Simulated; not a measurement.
# Mg4Pd4H4Cu4Ag2Ga2Se4, r2SCAN: a self-consistent calculation at fixed positions

Program: an electronic-structure code (development build), plane waves with its own PAW datasets. The cell is a stack of two films. It was generated, and needn't be a real material.

## Input

Lengths are in Å, energies in eV and positions fractional. Keys for the starting density, mixing and convergence are left out.

```yaml
crystal:
  lattice:
    - [6.492084, 0.08679, 0.032243]
    - [1.04095, 9.89546, -0.049966]
    - [0.029967, -0.033194, 6.132358]
  atoms:
    - { symbol: Mg, position: [0.915636, 0.799272, 0.133543] }
    - { symbol: Mg, position: [0.321345, 0.012121, 0.246982] }
    - { symbol: Mg, position: [0.425109, 0.301368, 0.120356] }
    - { symbol: Mg, position: [0.833258, 0.507631, 0.258153] }
    - { symbol: Pd, position: [0.004523, 0.083738, 0.431972], spin: 1.0 }
    - { symbol: Pd, position: [0.647225, 0.708177, 0.220075], spin: 1.0 }
    - { symbol: Pd, position: [0.113279, 0.619921, 0.165765], spin: 1.0 }
    - { symbol: Pd, position: [0.44361, 0.161616, 0.433403], spin: 1.0 }
    - { symbol: H, position: [0.272429, 0.556312, 0.25079] }
    - { symbol: H, position: [0.858129, 0.241659, 0.057739] }
    - { symbol: H, position: [0.884465, 0.053712, 0.292835] }
    - { symbol: H, position: [0.482487, 0.732936, 0.101803] }
    - { symbol: Cu, position: [0.18882, 0.882915, 0.042246], spin: 1.0 }
    - { symbol: Cu, position: [0.688709, 0.954867, 0.095712], spin: 1.0 }
    - { symbol: Cu, position: [0.058636, 0.354144, 0.276382], spin: 1.0 }
    - { symbol: Cu, position: [0.537113, 0.435294, 0.328729], spin: 1.0 }
    - { symbol: Ag, position: [0.254256, 0.153997, 0.65174] }
    - { symbol: Ag, position: [0.793029, 0.416852, 0.669791] }
    - { symbol: Ga, position: [0.29738, 0.663916, 0.664535] }
    - { symbol: Ga, position: [0.78029, 0.934577, 0.64965] }
    - { symbol: Se, position: [0.127861, 0.441029, 0.818832] }
    - { symbol: Se, position: [0.651233, 0.137955, 0.820361] }
    - { symbol: Se, position: [0.11563, 0.894668, 0.789833] }
    - { symbol: Se, position: [0.633327, 0.67257, 0.769173] }
kpoints:
  mp_grid: { grid: [3, 2, 3], shift: [0.5, 0.0, 0.0] }
magnetization:
  spin_polarized: true
scf:
  occupations: { method: fermi_dirac }
hamiltonian:
  pseudopotentials: { kind: paw }
  xc: r2scan
basis:
  ecutwfc: 500
```

## Result

- Free energy: -106905.7859 eV per cell, -4454.4077 eV per atom (its zero depends on the PAW datasets)
- Energy extrapolated to zero smearing: -106905.6730 eV per cell
- Valence electrons: 320
- k-points at the start of the run: 10
- Spin: collinear, with every site's spin moment under 0.01 μB

Electrons near each atom are the smooth valence density's integral over a sphere (radii in Å: Mg 1.40, Pd 1.40, H 0.66, Cu 1.40, Ag 1.40, Ga 1.40, Se 1.40). The spheres may overlap, only waves up to 11 Å⁻¹ are summed, and the values aren't ionic charges.

| Atom | Electrons |
|---|---|
| Mg 1 | 10.69 |
| Mg 2 | 10.03 |
| Mg 3 | 9.46 |
| Mg 4 | 10.17 |
| Pd 5 | 17.97 |
| Pd 6 | 17.86 |
| Pd 7 | 17.88 |
| Pd 8 | 19.11 |
| H 9 | 1.03 |
| H 10 | 0.50 |
| H 11 | 1.16 |
| H 12 | 0.95 |
| Cu 13 | 21.25 |
| Cu 14 | 18.62 |
| Cu 15 | 18.46 |
| Cu 16 | 18.62 |
| Ag 17 | 19.87 |
| Ag 18 | 18.12 |
| Ga 19 | 11.93 |
| Ga 20 | 12.11 |
| Se 21 | 15.02 |
| Se 22 | 15.15 |
| Se 23 | 18.02 |
| Se 24 | 15.05 |

Long-wave Fourier components of the smooth valence density, as its integral over the cell times exp(-iG·r), in electrons:

| h k l | d, Å | Re | Im |
|---|---|---|---|
| 0 1 0 | 9.880 | 10.0 | -2.18 |
| 1 0 0 | 6.447 | 9.16 | -3.26 |
| 0 0 1 | 6.132 | 2.02 | -21.6 |
| 1 1 0 | 5.717 | -15.0 | 0.66 |
| 0 1 -1 | 5.236 | 6.09 | 33.1 |
| 0 1 1 | 5.184 | 9.90 | 63.6 |
| 1 -1 0 | 5.129 | 12.8 | -19.5 |
| 0 2 0 | 4.940 | 23.0 | 6.89 |
| 1 0 1 | 4.468 | 9.43 | 2.67 |
| 1 0 -1 | 4.419 | 7.73 | -2.95 |
| 1 1 1 | 4.188 | 1.74 | 48.3 |
| 1 1 -1 | 4.175 | -8.01 | 8.14 |
| 1 2 0 | 4.166 | 13.2 | 50.7 |
| 1 -1 1 | 3.963 | -31.1 | -7.73 |

This state isn't known to be the ground state.
